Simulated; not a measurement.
# S2Ce2F2, r2SCAN: a self-consistent calculation at fixed positions

Program: an electronic-structure code (development build), plane waves with its own PAW datasets. The cell is strained, with displaced atoms. It was generated, and needn't be a real material.

## Input

Lengths are in Å, energies in eV and positions fractional. Keys for the starting density, mixing and convergence are left out.

```yaml
crystal:
  lattice:
    - [4.041675, 0.034896, -0.02633]
    - [0.034896, 3.976523, 0.017126]
    - [-0.045813, 0.029797, 6.930328]
  atoms:
    - { symbol: S, position: [0.225121, 0.29413, 0.640959] }
    - { symbol: S, position: [0.747633, 0.773942, 0.372185] }
    - { symbol: Ce, position: [0.279094, 0.295787, 0.231602] }
    - { symbol: Ce, position: [0.714438, 0.73683, 0.790543] }
    - { symbol: F, position: [0.819286, 0.235796, 0.001705] }
    - { symbol: F, position: [0.266926, 0.711512, 0.995071] }
kpoints:
  mp_grid: { grid: [5, 5, 3], shift: [0.5, 0.0, 0.5] }
magnetization:
  spin_polarized: false
scf:
  occupations: { method: fermi_dirac, width: 0.0119 }
  lower_state_search: standard
hamiltonian:
  pseudopotentials: { kind: paw }
  xc: r2scan
basis:
  ecutwfc: 500
```

## Result

- Free energy: -16623.0258 eV per cell, -2770.5043 eV per atom (its zero depends on the PAW datasets)
- Energy extrapolated to zero smearing: -16623.0212 eV per cell
- Valence electrons: 50
- k-points at the start of the run: 38
- Spin: not polarised

Electrons near each atom are the smooth valence density's integral over a sphere (radii in Å: S 1.32, Ce 1.40, F 0.96). The spheres may overlap, only waves up to 11 Å⁻¹ are summed, and the values aren't ionic charges.

| Atom | Electrons |
|---|---|
| S 1 | 5.41 |
| S 2 | 5.40 |
| Ce 3 | 9.24 |
| Ce 4 | 9.24 |
| F 5 | 6.76 |
| F 6 | 6.78 |

Long-wave Fourier components of the smooth valence density, as the integral over the cell of the density times exp(-iG·r), in electrons:

| h k l | d, Å | Re | Im |
|---|---|---|---|
| 0 0 1 | 6.930 | 9.88 | 0.18 |
| 1 0 0 | 4.041 | -0.23 | -0.56 |
| 0 1 0 | 3.976 | -3.86 | 0.19 |
| 1 0 -1 | 3.511 | 6.85 | -0.20 |
| 1 0 1 | 3.471 | -4.45 | 0.24 |
| 0 0 2 | 3.465 | 0.33 | 1.78 |
| 0 1 1 | 3.462 | -7.09 | 0.38 |
| 0 1 -1 | 3.436 | 5.14 | 0.38 |
| 1 1 0 | 2.859 | -2.29 | 0.17 |
| 1 -1 0 | 2.810 | 3.02 | 6.87 |
| 1 0 -2 | 2.648 | 9.14 | 0.98 |
| 1 1 -1 | 2.646 | 8.70 | -1.34 |
| 1 1 1 | 2.640 | 13.9 | -1.62 |
| 0 1 2 | 2.624 | -6.25 | 1.25 |

This state isn't known to be the ground state. Spin polarisation was switched off, and a magnetic state may lie much lower.
